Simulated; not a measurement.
# Br5C2H2, r2SCAN: a self-consistent calculation at fixed positions

Program: an electronic-structure code (development build), plane waves with its own PAW datasets. The cell is a crystal's, with a point defect. It was generated, and needn't be a real material.

## Input

Lengths are in Å, energies in eV and positions fractional. Keys for the starting density, mixing and convergence are left out.

```yaml
crystal:
  lattice:
    - [6.396912, -0.051653, 0.0216]
    - [-3.243189, 5.591029, -0.031264]
    - [0.024472, -0.026771, 7.380431]
  atoms:
    - { symbol: Br, position: [0.702784, 0.643626, 0.001411] }
    - { symbol: Br, position: [0.056275, 0.699901, 0.509932] }
    - { symbol: Br, position: [0.284408, 0.346365, 0.507972] }
    - { symbol: Br, position: [0.949052, 0.300003, 0.982783] }
    - { symbol: Br, position: [0.649394, 0.943988, 0.491904] }
    - { symbol: C, position: [0.666391, 0.33774, 0.061584] }
    - { symbol: C, position: [0.338511, 0.660471, 0.603072] }
    - { symbol: H, position: [0.674595, 0.323403, 0.216098] }
    - { symbol: H, position: [0.333529, 0.668901, 0.731787] }
kpoints:
  mp_grid: { grid: [3, 3, 3], shift: [0.0, 0.5, 0.0] }
magnetization:
  spin_polarized: false
scf:
  occupations: { method: gaussian, width: 0.1917 }
  lower_state_search: "off"
hamiltonian:
  pseudopotentials: { kind: paw }
  xc: r2scan
basis:
  ecutwfc: 500
```

## Result

- Free energy: -14496.0329 eV per cell, -1610.6703 eV per atom (its zero depends on the PAW datasets)
- Energy extrapolated to zero smearing: -14495.9810 eV per cell
- Valence electrons: 45
- k-points at the start of the run: 14
- Spin: not polarised

Electrons near each atom are the smooth valence density's integral over a sphere (radii in Å: Br 1.40, C 1.06, H 0.66). The spheres may overlap, only waves up to 11 Å⁻¹ are summed, and the values aren't ionic charges.

| Atom | Electrons |
|---|---|
| Br 1 | 6.13 |
| Br 2 | 6.05 |
| Br 3 | 6.09 |
| Br 4 | 6.06 |
| Br 5 | 6.04 |
| C 6 | 3.70 |
| C 7 | 3.92 |
| H 8 | 0.79 |
| H 9 | 1.07 |

Long-wave Fourier components of the smooth valence density, as its integral over the cell times exp(-iG·r), in electrons:

| h k l | d, Å | Re | Im |
|---|---|---|---|
| 0 0 1 | 7.380 | -5.48 | 1.79 |
| 1 -1 0 | 5.585 | -2.02 | 5.37 |
| 0 1 0 | 5.565 | -8.92 | 1.55 |
| 1 0 0 | 5.507 | 0.04 | 4.15 |
| 1 -1 1 | 4.473 | -2.71 | -5.76 |
| 0 1 -1 | 4.459 | -1.55 | -6.63 |
| 1 -1 -1 | 4.433 | 4.90 | -4.93 |
| 0 1 1 | 4.428 | -7.94 | -8.46 |
| 1 0 1 | 4.418 | 6.30 | 13.3 |
| 1 0 -1 | 4.409 | -1.90 | 12.2 |
| 0 0 2 | 3.690 | 20.0 | -4.81 |
| 1 -2 0 | 3.232 | -2.92 | 3.07 |
| 2 -1 0 | 3.198 | -0.57 | -2.46 |
| 1 1 0 | 3.187 | -0.42 | 1.56 |

This state isn't known to be the ground state.
